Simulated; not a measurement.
# Ho2Si4Mn4, a composed functional: a self-consistent calculation at fixed positions

Program: an electronic-structure code (development build), plane waves with its own PAW datasets. The cell is strained, with displaced atoms. It was generated, and needn't be a real material.

## Input

Lengths are in Å, energies in eV and positions fractional. Keys for the starting density, mixing and convergence are left out.

```yaml
crystal:
  lattice:
    - [-1.902164, 1.961325, 5.240106]
    - [3.808223, -0.0157, 0.007348]
    - [-0.0314, 7.728215, 0.032132]
  atoms:
    - { symbol: Ho, position: [0.98242, 0.964965, 0.985032] }
    - { symbol: Ho, position: [0.03797, 0.990231, 0.474491] }
    - { symbol: Si, position: [0.742594, 0.40353, 0.315415] }
    - { symbol: Si, position: [0.717478, 0.341457, 0.818585] }
    - { symbol: Si, position: [0.210628, 0.64877, 0.214591] }
    - { symbol: Si, position: [0.268146, 0.564949, 0.690701] }
    - { symbol: Mn, position: [0.484947, 0.263023, 0.620833] }
    - { symbol: Mn, position: [0.484573, 0.230038, 0.119077] }
    - { symbol: Mn, position: [0.496407, 0.768192, 0.856304] }
    - { symbol: Mn, position: [0.518092, 0.828865, 0.370497] }
kpoints:
  mp_grid: { grid: [4, 5, 3], shift: [0.5, 0.0, 0.5] }
magnetization:
  spin_polarized: false
scf:
  occupations: { method: fermi_dirac, width: 0.0106 }
  lower_state_search: standard
hamiltonian:
  pseudopotentials: { kind: paw }
  xc: { exchange: r2scan, correlation: pbesol }
basis:
  ecutwfc: 500
```

## Result

- Free energy: -40874.0923 eV per cell, -4087.4092 eV per atom (its zero depends on the PAW datasets)
- Energy extrapolated to zero smearing: -40874.0790 eV per cell
- Valence electrons: 118
- k-points at the start of the run: 30
- Spin: not polarised

Electrons near each atom are the smooth valence density's integral over a sphere (radii in Å: Ho 1.40, Si 1.40, Mn 1.40). The spheres may overlap, only waves up to 11 Å⁻¹ are summed, and the values aren't ionic charges.

| Atom | Electrons |
|---|---|
| Ho 1 | 18.92 |
| Ho 2 | 19.04 |
| Si 3 | 4.07 |
| Si 4 | 4.07 |
| Si 5 | 3.89 |
| Si 6 | 4.48 |
| Mn 7 | 15.32 |
| Mn 8 | 14.94 |
| Mn 9 | 15.13 |
| Mn 10 | 15.05 |

Long-wave Fourier components of the smooth valence density, as the integral over the cell of the density times exp(-iG·r), in electrons:

| h k l | d, Å | Re | Im |
|---|---|---|---|
| 0 0 1 | 7.231 | -1.10 | -0.50 |
| 1 0 0 | 5.236 | -18.2 | -3.55 |
| 1 0 1 | 5.202 | 1.83 | 1.90 |
| 1 0 -1 | 3.670 | 0.74 | 7.20 |
| 1 0 2 | 3.635 | 23.9 | 6.05 |
| 0 0 2 | 3.615 | 22.3 | 8.08 |
| 0 1 0 | 3.583 | 32.3 | 2.55 |
| 1 -1 0 | 3.574 | 21.1 | -7.30 |
| 1 -1 1 | 3.382 | -2.19 | 5.19 |
| 0 1 1 | 3.365 | -1.46 | -3.30 |
| 0 1 -1 | 3.076 | -0.23 | 7.42 |
| 1 -1 -1 | 3.052 | 3.10 | -1.23 |
| 2 0 1 | 2.798 | -2.69 | 10.4 |
| 1 -1 2 | 2.724 | -8.97 | -9.61 |

This state isn't known to be the ground state. Spin polarisation was switched off, and a magnetic state may lie much lower.
